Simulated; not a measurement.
# MoN, a composed functional: a self-consistent calculation at fixed positions

Program: an electronic-structure code (development build), plane waves with its own PAW datasets. The cell is a known structure type with other elements put in, at an estimated volume. It was generated, and needn't be a real material.

## Input

Lengths are in Å, energies in eV and positions fractional. Keys for the starting density, mixing and convergence are left out.

```yaml
crystal:
  lattice:
    - [0.0, 2.125873, 2.125873]
    - [2.125873, 0.0, 2.125873]
    - [2.125873, 2.125873, 0.0]
  atoms:
    - { symbol: Mo, position: [0.0, 0.0, 0.0] }
    - { symbol: "N", position: [0.5, 0.5, 0.5] }
kpoints:
  mp_grid: { grid: [7, 7, 7], shift: [0.0, 0.0, 0.0] }
magnetization:
  spin_polarized: false
scf:
  occupations: { method: fermi_dirac }
  lower_state_search: "off"
hamiltonian:
  pseudopotentials: { kind: paw }
  xc: { exchange: rpbe, correlation: lyp }
basis:
  ecutwfc: 420
```

## Result

- Free energy: -5346.2739 eV per cell, -2673.1370 eV per atom (its zero depends on the PAW datasets)
- Energy extrapolated to zero smearing: -5346.2489 eV per cell
- Valence electrons: 19
- k-points at the start of the run: 20
- Spin: not polarised

Electrons near each atom are the smooth valence density's integral over a sphere (radii in Å: Mo 1.40, N 1.02). The spheres may overlap, only waves up to 11 Å⁻¹ are summed, and the values aren't ionic charges.

| Atom | Electrons |
|---|---|
| Mo 1 | 13.28 |
| N 2 | 5.21 |

Long-wave Fourier components of the smooth valence density, as the integral over the cell of the density times exp(-iG·r), in electrons:

| h k l | d, Å | Re | Im |
|---|---|---|---|
| 0 0 1 | 2.455 | 3.26 | 0.00 |
| 0 1 0 | 2.455 | 3.26 | 0.00 |
| 1 0 0 | 2.455 | 3.26 | 0.00 |
| 1 1 1 | 2.455 | 3.26 | 0.00 |
| 0 1 1 | 2.126 | 7.21 | 0.00 |
| 1 0 1 | 2.126 | 7.21 | 0.00 |
| 1 1 0 | 2.126 | 7.21 | 0.00 |
| 0 1 -1 | 1.503 | 3.31 | 0.00 |
| 1 0 -1 | 1.503 | 3.31 | 0.00 |
| 1 1 2 | 1.503 | 3.31 | 0.00 |
| 1 2 1 | 1.503 | 3.31 | 0.00 |
| 1 -1 0 | 1.503 | 3.31 | 0.00 |
| 2 1 1 | 1.503 | 3.31 | 0.00 |
| 0 1 2 | 1.282 | 0.61 | 0.00 |

This state isn't known to be the ground state.
